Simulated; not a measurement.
# Cu4FeAs2, PBEsol: a self-consistent calculation at fixed positions

Program: an electronic-structure code (development build), plane waves with its own PAW datasets. The cell is a known structure type with other elements put in, at an estimated volume. It was generated, and needn't be a real material.

## Input

Lengths are in Å, energies in eV and positions fractional. Keys for the starting density, mixing and convergence are left out.

```yaml
crystal:
  lattice:
    - [1.995272, 3.455911, 0.0]
    - [-1.995272, 3.455911, 0.0]
    - [0.0, -2.303941, 7.689225]
  atoms:
    - { symbol: Cu, position: [0.1438, 0.1438, 0.4314] }
    - { symbol: Cu, position: [0.8562, 0.8562, 0.5686] }
    - { symbol: Cu, position: [0.4423, 0.4423, 0.3269] }
    - { symbol: Cu, position: [0.5577, 0.5577, 0.6731] }
    - { symbol: Fe, position: [0.0, 0.0, 0.0] }
    - { symbol: As, position: [0.2436, 0.2436, 0.7308] }
    - { symbol: As, position: [0.7564, 0.7564, 0.2692] }
kpoints:
  mp_grid: { grid: [5, 5, 3], shift: [0.0, 0.0, 0.0] }
magnetization:
  spin_polarized: false
scf:
  occupations: { method: fermi_dirac }
  lower_state_search: "off"
hamiltonian:
  pseudopotentials: { kind: paw }
  xc: pbesol
basis:
  ecutwfc: 420
```

## Result

- Free energy: -40425.5351 eV per cell, -5775.0764 eV per atom (its zero depends on the PAW datasets)
- Energy extrapolated to zero smearing: -40425.3580 eV per cell
- Valence electrons: 122
- k-points at the start of the run: 24
- Spin: not polarised

Electrons near each atom are the smooth valence density's integral over a sphere (radii in Å: Cu 1.40, Fe 1.40, As 1.40). The spheres may overlap, only waves up to 11 Å⁻¹ are summed, and the values aren't ionic charges.

| Atom | Electrons |
|---|---|
| Cu 1 | 18.98 |
| Cu 2 | 18.98 |
| Cu 3 | 18.92 |
| Cu 4 | 18.92 |
| Fe 5 | 14.78 |
| As 6 | 14.35 |
| As 7 | 14.35 |

Long-wave Fourier components of the smooth valence density, as its integral over the cell times exp(-iG·r), in electrons:

| h k l | d, Å | Re | Im |
|---|---|---|---|
| 0 0 1 | 7.689 | -38.0 | 0.00 |
| 0 0 2 | 3.845 | -6.83 | 0.00 |
| 1 0 0 | 3.418 | 3.31 | 0.00 |
| 0 1 0 | 3.418 | 3.31 | 0.00 |
| 1 1 -1 | 3.418 | 3.31 | 0.00 |
| 0 1 -1 | 3.311 | 6.33 | 0.00 |
| 1 0 -1 | 3.311 | 6.33 | 0.00 |
| 1 1 0 | 3.311 | 6.33 | 0.00 |
| 1 0 1 | 2.964 | 8.67 | 0.00 |
| 0 1 1 | 2.964 | 8.67 | 0.00 |
| 1 1 -2 | 2.964 | 8.67 | 0.00 |
| 0 1 -2 | 2.766 | 15.9 | 0.00 |
| 1 0 -2 | 2.766 | 15.9 | 0.00 |
| 1 1 1 | 2.766 | 15.9 | 0.00 |

This state isn't known to be the ground state.
